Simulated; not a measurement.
# Y2Ge2K2S8, a composed functional: a self-consistent calculation at fixed positions

Program: an electronic-structure code (development build), plane waves with its own PAW datasets. The cell is a known structure type with other elements put in, at an estimated volume, with no exact symmetry. It was generated, and needn't be a real material.

## Input

Lengths are in Å, energies in eV and positions fractional. Keys for the starting density, mixing and convergence are left out.

```yaml
crystal:
  lattice:
    - [6.38388797, 0.15854333, 0.05579611]
    - [0.16379672, 6.66265868, 0.06257772]
    - [-2.58186221, 0.01126284, 8.35274902]
  atoms:
    - { symbol: "Y", position: [0.229878, 0.467421, 0.551336] }
    - { symbol: "Y", position: [0.77854, 0.983938, 0.450259] }
    - { symbol: Ge, position: [0.784646, 0.521617, 0.681372] }
    - { symbol: Ge, position: [0.213297, 0.014991, 0.326123] }
    - { symbol: K, position: [0.276467, 0.504761, 0.069947] }
    - { symbol: K, position: [0.730307, 0.002093, 0.927598] }
    - { symbol: S, position: [0.5876, 0.516117, 0.844145] }
    - { symbol: S, position: [0.414027, 0.027667, 0.1495] }
    - { symbol: S, position: [0.033792, 0.759396, 0.715521] }
    - { symbol: S, position: [0.978893, 0.25624, 0.279895] }
    - { symbol: S, position: [0.998998, 0.235954, 0.708323] }
    - { symbol: S, position: [0.017856, 0.741599, 0.298462] }
    - { symbol: S, position: [0.557508, 0.581354, 0.42348] }
    - { symbol: S, position: [0.435352, 0.067061, 0.574319] }
kpoints:
  mp_grid: { grid: [3, 3, 2], shift: [0.0, 0.5, 0.0] }
magnetization:
  spin_polarized: false
scf:
  occupations: { method: fermi_dirac, width: 0.0558 }
  lower_state_search: "off"
hamiltonian:
  pseudopotentials: { kind: paw }
  xc:
    exchange: { pbe: { weight: 1.0, kappa: 1.162, mu: 0.1521 } }
    correlation: { pbe: { weight: 1.0, beta: 0.0875 } }
basis:
  ecutwfc: 420
```

## Result

- Free energy: -26280.7965 eV per cell, -1877.1997 eV per atom (its zero depends on the PAW datasets)
- Energy extrapolated to zero smearing: -26280.7965 eV per cell
- Valence electrons: 116
- k-points at the start of the run: 10
- Spin: not polarised

Electrons near each atom are the smooth valence density's integral over a sphere (radii in Å: Y 1.40, Ge 1.40, K 1.40, S 1.32). The spheres may overlap, only waves up to 11 Å⁻¹ are summed, and the values aren't ionic charges.

| Atom | Electrons |
|---|---|
| Y 1 | 8.76 |
| Y 2 | 8.74 |
| Ge 3 | 13.35 |
| Ge 4 | 13.49 |
| K 5 | 7.82 |
| K 6 | 7.81 |
| S 7 | 5.38 |
| S 8 | 5.29 |
| S 9 | 5.36 |
| S 10 | 5.47 |
| S 11 | 5.36 |
| S 12 | 5.39 |
| S 13 | 5.31 |
| S 14 | 5.37 |

Long-wave Fourier components of the smooth valence density, as the integral over the cell of the density times exp(-iG·r), in electrons:

| h k l | d, Å | Re | Im |
|---|---|---|---|
| 0 0 1 | 8.374 | -23.9 | 0.55 |
| 0 1 0 | 6.656 | 0.66 | -0.23 |
| 1 0 0 | 6.109 | 7.88 | -1.09 |
| 1 0 -1 | 5.791 | 15.8 | 0.94 |
| 0 1 1 | 5.257 | -1.71 | -23.2 |
| 0 1 -1 | 5.165 | 0.10 | 22.8 |
| 1 1 0 | 4.623 | -3.67 | -1.94 |
| 1 1 -1 | 4.452 | 4.57 | 11.0 |
| 1 -1 0 | 4.387 | 5.52 | -1.73 |
| 1 0 1 | 4.373 | -29.3 | 0.76 |
| 1 -1 -1 | 4.290 | -5.72 | 9.31 |
| 0 0 2 | 4.187 | -6.54 | 0.65 |
| 1 0 -2 | 4.037 | -10.6 | -1.37 |
| 1 1 1 | 3.736 | 2.34 | 4.75 |

This state isn't known to be the ground state.
